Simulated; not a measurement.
# Ir2Si2Nd, PBE: a self-consistent calculation at fixed positions

Program: an electronic-structure code (development build), plane waves with its own PAW datasets. The cell is a known structure type with other elements put in, then strained and with its atoms displaced. It was generated, and needn't be a real material.

## Input

Lengths are in Å, energies in eV and positions fractional. Keys for the starting density, mixing and convergence are left out.

```yaml
crystal:
  lattice:
    - [-0.002082, 4.303587, 0.010902]
    - [4.310694, -0.002082, 0.006601]
    - [2.146469, 2.137809, -5.024928]
  atoms:
    - { symbol: Ir, position: [0.741428, 0.261106, 0.509235] }
    - { symbol: Ir, position: [0.249452, 0.754593, 0.502172] }
    - { symbol: Si, position: [0.401389, 0.395387, 0.218882] }
    - { symbol: Si, position: [0.611049, 0.612951, 0.78538] }
    - { symbol: Nd, position: [0.994471, 0.009551, 0.995506] }
kpoints:
  mp_grid: { grid: [5, 5, 4], shift: [0.5, 0.5, 0.5] }
magnetization:
  spin_polarized: false
scf:
  occupations: { method: fermi_dirac }
  lower_state_search: "off"
hamiltonian:
  pseudopotentials: { kind: paw }
  xc: pbe
basis:
  ecutwfc: 420
```

## Result

- Free energy: -32475.7547 eV per cell, -6495.1509 eV per atom (its zero depends on the PAW datasets)
- Energy extrapolated to zero smearing: -32475.4677 eV per cell
- Valence electrons: 56
- k-points at the start of the run: 50
- Spin: not polarised

Electrons near each atom are the smooth valence density's integral over a sphere (radii in Å: Ir 1.40, Si 1.40, Nd 1.40). The spheres may overlap, only waves up to 11 Å⁻¹ are summed, and the values aren't ionic charges.

| Atom | Electrons |
|---|---|
| Ir 1 | 15.87 |
| Ir 2 | 15.87 |
| Si 3 | 3.67 |
| Si 4 | 3.71 |
| Nd 5 | 11.47 |

Long-wave Fourier components of the smooth valence density, as the integral over the cell of the density times exp(-iG·r), in electrons:

| h k l | d, Å | Re | Im |
|---|---|---|---|
| 0 0 1 | 5.034 | -16.4 | 1.28 |
| 0 1 0 | 3.967 | 5.20 | -0.42 |
| 1 0 0 | 3.965 | 5.03 | 0.41 |
| 0 1 1 | 3.958 | 6.77 | -0.25 |
| 1 0 1 | 3.950 | 5.82 | 0.71 |
| 1 -1 0 | 3.047 | -11.3 | -0.99 |
| 1 1 1 | 3.044 | -11.3 | 0.98 |
| 1 0 -1 | 2.653 | 6.83 | 0.08 |
| 0 1 -1 | 2.652 | 5.97 | -0.49 |
| 0 1 2 | 2.644 | 4.87 | 0.09 |
| 1 0 2 | 2.640 | 6.31 | 0.45 |
| 1 1 0 | 2.611 | 22.6 | -0.50 |
| 1 -1 -1 | 2.608 | 22.4 | 2.29 |
| 1 -1 1 | 2.605 | 22.4 | 1.37 |

This state isn't known to be the ground state. Spin polarisation was switched off, and a magnetic state may lie much lower.
